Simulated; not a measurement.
# In4O2, PBE: a self-consistent calculation at fixed positions

Program: an electronic-structure code (development build), plane waves with its own PAW datasets. The cell is a known structure type with other elements put in, at an estimated volume. It was generated, and needn't be a real material.

## Input

Lengths are in Å, energies in eV and positions fractional. Keys for the starting density, mixing and convergence are left out.

```yaml
crystal:
  lattice:
    - [1.688116, 2.923898, 0.0]
    - [-1.688116, 2.923898, 0.0]
    - [0.0, -1.949265, 12.111927]
  atoms:
    - { symbol: In, position: [0.29, 0.29, 0.87] }
    - { symbol: In, position: [0.71, 0.71, 0.13] }
    - { symbol: In, position: [0.123, 0.123, 0.369] }
    - { symbol: In, position: [0.877, 0.877, 0.631] }
    - { symbol: O, position: [0.417, 0.417, 0.251] }
    - { symbol: O, position: [0.583, 0.583, 0.749] }
kpoints:
  mp_grid: { grid: [6, 6, 2], shift: [0.0, 0.0, 0.5] }
magnetization:
  spin_polarized: false
scf:
  occupations: { method: fermi_dirac }
  lower_state_search: "off"
hamiltonian:
  pseudopotentials: { kind: paw }
  xc: pbe
basis:
  ecutwfc: 420
```

## Result

- Free energy: -23524.9650 eV per cell, -3920.8275 eV per atom (its zero depends on the PAW datasets)
- Energy extrapolated to zero smearing: -23524.9441 eV per cell
- Valence electrons: 64
- k-points at the start of the run: 21
- Spin: not polarised

Electrons near each atom are the smooth valence density's integral over a sphere (radii in Å: In 1.40, O 0.95). The spheres may overlap, only waves up to 11 Å⁻¹ are summed, and the values aren't ionic charges.

| Atom | Electrons |
|---|---|
| In 1 | 11.36 |
| In 2 | 11.36 |
| In 3 | 11.37 |
| In 4 | 11.37 |
| O 5 | 5.57 |
| O 6 | 5.57 |

Long-wave Fourier components of the smooth valence density, as the integral over the cell of the density times exp(-iG·r), in electrons:

| h k l | d, Å | Re | Im |
|---|---|---|---|
| 0 0 1 | 12.112 | 0.04 | 0.00 |
| 0 0 2 | 6.056 | -14.1 | 0.00 |
| 0 0 3 | 4.037 | 0.42 | 0.00 |
| 0 0 4 | 3.028 | -21.1 | 0.00 |
| 0 1 0 | 2.914 | -0.78 | 0.00 |
| 1 0 0 | 2.914 | -0.78 | 0.00 |
| 1 1 -1 | 2.914 | -0.78 | 0.00 |
| 0 1 -1 | 2.887 | -8.01 | 0.00 |
| 1 1 0 | 2.887 | -8.01 | 0.00 |
| 1 0 -1 | 2.887 | -8.01 | 0.00 |
| 0 1 1 | 2.783 | -10.8 | 0.00 |
| 1 0 1 | 2.783 | -10.8 | 0.00 |
| 1 1 -2 | 2.783 | -10.8 | 0.00 |
| 0 1 -2 | 2.713 | -16.2 | 0.00 |

This state isn't known to be the ground state.
